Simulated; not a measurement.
# H16N8Na8, PBE: a self-consistent calculation at fixed positions

Program: an electronic-structure code (development build), plane waves with its own PAW datasets. The cell is strained, with displaced atoms. It was generated, and needn't be a real material.

## Input

Lengths are in Å, energies in eV and positions fractional. Keys for the starting density, mixing and convergence are left out.

```yaml
crystal:
  lattice:
    - [0.191592, -5.169754, 4.1162]
    - [4.353281, -0.019228, 4.303957]
    - [-4.369966, 5.618285, 8.601496]
  atoms:
    - { symbol: H, position: [0.207551, 0.178441, 0.11236] }
    - { symbol: H, position: [0.714457, 0.702661, 0.606451] }
    - { symbol: H, position: [0.072028, 0.129757, 0.198658] }
    - { symbol: H, position: [0.620574, 0.59241, 0.706221] }
    - { symbol: H, position: [0.241308, 0.42721, 0.350409] }
    - { symbol: H, position: [0.730172, 0.937165, 0.843245] }
    - { symbol: H, position: [0.443837, 0.251546, 0.334315] }
    - { symbol: H, position: [0.95373, 0.750019, 0.839883] }
    - { symbol: H, position: [0.414156, 0.424946, 0.01615] }
    - { symbol: H, position: [0.892241, 0.944944, 0.516387] }
    - { symbol: H, position: [0.02871, 0.997256, 0.420326] }
    - { symbol: H, position: [0.541568, 0.488567, 0.91588] }
    - { symbol: H, position: [0.396444, 0.2007, 0.770969] }
    - { symbol: H, position: [0.886048, 0.70298, 0.270789] }
    - { symbol: H, position: [0.170275, 0.355806, 0.799095] }
    - { symbol: H, position: [0.683168, 0.853959, 0.285747] }
    - { symbol: "N", position: [0.124018, 0.105638, 0.131904] }
    - { symbol: "N", position: [0.621556, 0.621963, 0.622778] }
    - { symbol: "N", position: [0.390552, 0.389674, 0.380781] }
    - { symbol: "N", position: [0.870242, 0.898585, 0.882541] }
    - { symbol: "N", position: [0.015483, 0.011871, 0.508275] }
    - { symbol: "N", position: [0.490968, 0.531043, 0.994934] }
    - { symbol: "N", position: [0.258004, 0.221313, 0.752212] }
    - { symbol: "N", position: [0.735864, 0.748906, 0.240104] }
    - { symbol: Na, position: [0.27625, 0.588406, 0.569158] }
    - { symbol: Na, position: [0.783563, 0.089147, 0.069741] }
    - { symbol: Na, position: [0.224972, 0.917617, 0.918147] }
    - { symbol: Na, position: [0.748102, 0.391609, 0.424885] }
    - { symbol: Na, position: [0.354074, 0.080339, 0.549395] }
    - { symbol: Na, position: [0.838514, 0.541828, 0.045619] }
    - { symbol: Na, position: [0.427149, 0.689425, 0.203511] }
    - { symbol: Na, position: [0.905426, 0.191633, 0.697264] }
kpoints:
  mp_grid: { grid: [3, 4, 2], shift: [0.0, 0.5, 0.0] }
magnetization:
  spin_polarized: false
scf:
  occupations: { method: fermi_dirac, width: 0.0173 }
  lower_state_search: "off"
hamiltonian:
  pseudopotentials: { kind: paw }
  xc: pbe
basis:
  ecutwfc: 420
```

## Result

- Free energy: -15221.7725 eV per cell, -475.6804 eV per atom (its zero depends on the PAW datasets)
- Energy extrapolated to zero smearing: -15221.7725 eV per cell
- Valence electrons: 128
- k-points at the start of the run: 12
- Spin: not polarised

Electrons near each atom are the smooth valence density's integral over a sphere (radii in Å: H 0.66, N 1.02, Na 1.40). The spheres may overlap, only waves up to 11 Å⁻¹ are summed, and the values aren't ionic charges.

| Atom | Electrons |
|---|---|
| H 1 | 1.39 |
| H 2 | 1.16 |
| H 3 | 1.46 |
| H 4 | 1.23 |
| H 5 | 1.08 |
| H 6 | 1.11 |
| H 7 | 0.98 |
| H 8 | 0.94 |
| H 9 | 1.07 |
| H 10 | 0.92 |
| H 11 | 1.01 |
| H 12 | 1.06 |
| H 13 | 1.24 |
| H 14 | 1.10 |
| H 15 | 0.99 |
| H 16 | 1.36 |
| N 17 | 5.67 |
| N 18 | 5.46 |
| N 19 | 5.29 |
| N 20 | 5.27 |
| N 21 | 5.24 |
| N 22 | 5.36 |
| N 23 | 5.37 |
| N 24 | 5.47 |
| Na 25 | 8.36 |
| Na 26 | 8.36 |
| Na 27 | 8.48 |
| Na 28 | 8.45 |
| Na 29 | 8.36 |
| Na 30 | 8.35 |
| Na 31 | 8.42 |
| Na 32 | 8.37 |

Long-wave Fourier components of the smooth valence density, as its integral over the cell times exp(-iG·r), in electrons:

| h k l | d, Å | Re | Im |
|---|---|---|---|
| 0 0 1 | 10.760 | -0.12 | 0.57 |
| 1 0 0 | 5.859 | -0.74 | 1.39 |
| 0 0 2 | 5.380 | 17.0 | -15.3 |
| 1 1 0 | 5.300 | 19.8 | -19.2 |
| 0 1 1 | 5.284 | 15.8 | 20.2 |
| 1 0 -1 | 5.265 | -1.82 | 1.03 |
| 0 1 0 | 5.251 | 1.33 | -2.24 |
| 1 1 1 | 5.210 | -0.36 | -2.38 |
| 1 0 1 | 5.034 | 16.7 | 17.7 |
| 1 1 -1 | 4.401 | 1.89 | -1.79 |
| 0 1 2 | 4.359 | -1.35 | -1.87 |
| 0 1 -1 | 4.303 | -0.10 | 0.67 |
| 1 1 2 | 4.250 | 0.09 | 3.08 |
| 1 0 -2 | 4.073 | -0.03 | 0.33 |

This state isn't known to be the ground state.
